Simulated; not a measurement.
# H8Ba4, r2SCAN: a self-consistent calculation at fixed positions

Program: an electronic-structure code (development build), plane waves with its own PAW datasets. The cell is strained, with displaced atoms. It was generated, and needn't be a real material.

## Input

Lengths are in Å, energies in eV and positions fractional. Keys for the starting density, mixing and convergence are left out.

```yaml
crystal:
  lattice:
    - [6.852795, 0.089464, 0.145783]
    - [0.054901, 4.289719, -0.029229]
    - [0.168664, -0.055107, 8.099966]
  atoms:
    - { symbol: H, position: [0.062088, 0.265936, 0.137122] }
    - { symbol: H, position: [0.428579, 0.733192, 0.668946] }
    - { symbol: H, position: [0.511004, 0.218361, 0.313504] }
    - { symbol: H, position: [0.94836, 0.820674, 0.868723] }
    - { symbol: Ba, position: [0.296452, 0.213562, 0.925604] }
    - { symbol: Ba, position: [0.24799, 0.75794, 0.380173] }
    - { symbol: Ba, position: [0.741594, 0.288359, 0.620824] }
    - { symbol: Ba, position: [0.738572, 0.74631, 0.109877] }
    - { symbol: H, position: [0.6717, 0.275149, 0.900228] }
    - { symbol: H, position: [0.838763, 0.755044, 0.391273] }
    - { symbol: H, position: [0.172027, 0.288817, 0.604519] }
    - { symbol: H, position: [0.347811, 0.782468, 0.156469] }
kpoints:
  mp_grid: { grid: [3, 4, 3], shift: [0.5, 0.5, 0.0] }
magnetization:
  spin_polarized: false
scf:
  occupations: { method: fermi_dirac }
  lower_state_search: "off"
hamiltonian:
  pseudopotentials: { kind: paw }
  xc: r2scan
basis:
  ecutwfc: 500
```

## Result

- Free energy: -23990.5757 eV per cell, -1999.2146 eV per atom (its zero depends on the PAW datasets)
- Energy extrapolated to zero smearing: -23990.5757 eV per cell
- Valence electrons: 48
- k-points at the start of the run: 18
- Spin: not polarised

Electrons near each atom are the smooth valence density's integral over a sphere (radii in Å: H 0.66, Ba 1.40). The spheres may overlap, only waves up to 11 Å⁻¹ are summed, and the values aren't ionic charges.

| Atom | Electrons |
|---|---|
| H 1 | 0.64 |
| H 2 | 0.61 |
| H 3 | 0.61 |
| H 4 | 0.62 |
| Ba 5 | 7.35 |
| Ba 6 | 7.43 |
| Ba 7 | 7.32 |
| Ba 8 | 7.36 |
| H 9 | 0.68 |
| H 10 | 0.65 |
| H 11 | 0.61 |
| H 12 | 0.73 |

Long-wave Fourier components of the smooth valence density, as its integral over the cell times exp(-iG·r), in electrons:

| h k l | d, Å | Re | Im |
|---|---|---|---|
| 0 0 1 | 8.094 | 1.96 | -1.85 |
| 1 0 0 | 6.846 | -3.12 | -0.19 |
| 1 0 1 | 5.340 | -3.52 | -0.51 |
| 1 0 -1 | 5.121 | 0.88 | 0.56 |
| 0 1 0 | 4.288 | 0.35 | 0.28 |
| 0 0 2 | 4.047 | 3.72 | -1.02 |
| 0 1 -1 | 3.812 | -9.43 | -0.33 |
| 0 1 1 | 3.767 | 13.1 | -1.68 |
| 1 1 0 | 3.678 | -0.18 | -1.05 |
| 1 -1 0 | 3.592 | -0.14 | -3.49 |
| 1 0 2 | 3.550 | 12.9 | -1.23 |
| 2 0 0 | 3.423 | -15.1 | 1.79 |
| 1 0 -2 | 3.421 | -11.4 | -0.84 |
| 1 1 1 | 3.362 | -10.9 | 1.97 |

This state isn't known to be the ground state.
